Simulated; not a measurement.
# Au2LaZn2, PBE: a self-consistent calculation at fixed positions

Program: an electronic-structure code (development build), plane waves with its own PAW datasets. The cell is a known structure type with other elements put in, at an estimated volume. It was generated, and needn't be a real material.

## Input

Lengths are in Å, energies in eV and positions fractional. Keys for the starting density, mixing and convergence are left out.

```yaml
crystal:
  lattice:
    - [0.0, 4.469548, 0.0]
    - [4.469548, 0.0, 0.0]
    - [2.234774, 2.234774, -5.73533]
  atoms:
    - { symbol: Au, position: [0.75, 0.25, 0.5] }
    - { symbol: Au, position: [0.25, 0.75, 0.5] }
    - { symbol: La, position: [0.0, 0.0, 0.0] }
    - { symbol: Zn, position: [0.378, 0.378, 0.244] }
    - { symbol: Zn, position: [0.622, 0.622, 0.756] }
kpoints:
  mp_grid: { grid: [4, 4, 3], shift: [0.0, 0.0, 0.5] }
magnetization:
  spin_polarized: false
scf:
  occupations: { method: fermi_dirac }
  lower_state_search: "off"
hamiltonian:
  pseudopotentials: { kind: paw }
  xc: pbe
basis:
  ecutwfc: 420
```

## Result

- Free energy: -39189.2065 eV per cell, -7837.8413 eV per atom (its zero depends on the PAW datasets)
- Energy extrapolated to zero smearing: -39189.1517 eV per cell
- Valence electrons: 73
- k-points at the start of the run: 17
- Spin: not polarised

Electrons near each atom are the smooth valence density's integral over a sphere (radii in Å: Au 1.40, La 1.40, Zn 1.40). The spheres may overlap, only waves up to 11 Å⁻¹ are summed, and the values aren't ionic charges.

| Atom | Electrons |
|---|---|
| Au 1 | 17.82 |
| Au 2 | 17.82 |
| La 3 | 8.03 |
| Zn 4 | 11.27 |
| Zn 5 | 11.27 |

Long-wave Fourier components of the smooth valence density, as its integral over the cell times exp(-iG·r), in electrons:

| h k l | d, Å | Re | Im |
|---|---|---|---|
| 0 0 1 | 5.735 | -24.3 | 0.00 |
| 0 1 0 | 4.165 | -8.01 | 0.00 |
| 0 1 1 | 4.165 | -8.02 | 0.00 |
| 1 0 0 | 4.165 | -8.01 | 0.00 |
| 1 0 1 | 4.165 | -8.02 | 0.00 |
| 1 1 1 | 3.160 | -2.93 | 0.00 |
| 1 -1 0 | 3.160 | -2.93 | 0.00 |
| 0 1 2 | 2.905 | 14.7 | 0.00 |
| 0 1 -1 | 2.905 | 14.7 | 0.00 |
| 1 0 2 | 2.905 | 14.7 | 0.00 |
| 1 0 -1 | 2.905 | 14.7 | 0.00 |
| 0 0 2 | 2.868 | 9.65 | 0.00 |
| 1 1 0 | 2.768 | 25.7 | 0.00 |
| 1 1 2 | 2.768 | 25.7 | 0.00 |

This state isn't known to be the ground state.
